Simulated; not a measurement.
# YSi2Pd2Ir4Nb4, a composed functional: a self-consistent calculation at fixed positions

Program: an electronic-structure code (development build), plane waves with its own PAW datasets. The cell is a stack of two films. It was generated, and needn't be a real material.

## Input

Lengths are in Å, energies in eV and positions fractional. Keys for the starting density, mixing and convergence are left out.

```yaml
crystal:
  lattice:
    - [4.120865, -0.035506, -0.001568]
    - [0.034766, -3.999824, 0.025876]
    - [-0.005082, -0.085654, 13.344888]
  atoms:
    - { symbol: "Y", position: [0.700857, 0.821897, 0.249009] }
    - { symbol: Si, position: [0.239351, 0.35361, 0.352789] }
    - { symbol: Si, position: [0.170617, 0.328031, 0.148081] }
    - { symbol: Pd, position: [0.654896, 0.301184, 0.045107] }
    - { symbol: Pd, position: [0.15405, 0.867526, 0.062978] }
    - { symbol: Ir, position: [0.354032, 0.247267, 0.617589] }
    - { symbol: Ir, position: [0.384372, 0.239637, 0.887644] }
    - { symbol: Ir, position: [0.85439, 0.268333, 0.4618] }
    - { symbol: Ir, position: [0.834239, 0.271195, 0.759054] }
    - { symbol: Nb, position: [0.84095, 0.741785, 0.601567] }
    - { symbol: Nb, position: [0.823108, 0.739695, 0.902728] }
    - { symbol: Nb, position: [0.345156, 0.811114, 0.465032] }
    - { symbol: Nb, position: [0.306923, 0.765226, 0.759493] }
kpoints:
  mp_grid: { grid: [5, 5, 2], shift: [0.0, 0.5, 0.0] }
magnetization:
  spin_polarized: false
scf:
  occupations: { method: fermi_dirac }
  lower_state_search: "off"
hamiltonian:
  pseudopotentials: { kind: paw }
  xc: { exchange: { rpbe: 0.87, slater: 0.13 }, correlation: pbe }
basis:
  ecutwfc: 420
```

## Result

- Free energy: -84771.2580 eV per cell, -6520.8660 eV per atom (its zero depends on the PAW datasets)
- Energy extrapolated to zero smearing: -84771.1000 eV per cell
- Valence electrons: 175
- k-points at the start of the run: 26
- Spin: not polarised

Electrons near each atom are the smooth valence density's integral over a sphere (radii in Å: Y 1.40, Si 1.40, Pd 1.40, Ir 1.40, Nb 1.40). The spheres may overlap, only waves up to 11 Å⁻¹ are summed, and the values aren't ionic charges.

| Atom | Electrons |
|---|---|
| Y 1 | 8.80 |
| Si 2 | 3.91 |
| Si 3 | 3.81 |
| Pd 4 | 17.63 |
| Pd 5 | 17.63 |
| Ir 6 | 16.09 |
| Ir 7 | 16.30 |
| Ir 8 | 16.22 |
| Ir 9 | 16.21 |
| Nb 10 | 11.53 |
| Nb 11 | 11.48 |
| Nb 12 | 11.58 |
| Nb 13 | 11.63 |

Long-wave Fourier components of the smooth valence density, as its integral over the cell times exp(-iG·r), in electrons:

| h k l | d, Å | Re | Im |
|---|---|---|---|
| 0 0 1 | 13.344 | 7.09 | 30.6 |
| 0 0 2 | 6.672 | 22.7 | -6.02 |
| 0 0 3 | 4.448 | -4.59 | -15.7 |
| 1 0 0 | 4.120 | -3.37 | 5.16 |
| 0 1 0 | 3.999 | 6.97 | -14.9 |
| 1 0 -1 | 3.938 | -8.02 | 3.02 |
| 1 0 1 | 3.936 | -0.51 | -3.33 |
| 0 1 1 | 3.845 | 15.3 | -4.31 |
| 0 1 -1 | 3.817 | -9.14 | 5.21 |
| 1 0 -2 | 3.507 | 5.23 | 1.17 |
| 1 0 2 | 3.504 | -4.72 | -4.04 |
| 0 1 2 | 3.450 | 5.20 | -9.48 |
| 0 1 -2 | 3.411 | -0.06 | -2.98 |
| 0 0 4 | 3.336 | 4.33 | -11.3 |

This state isn't known to be the ground state.
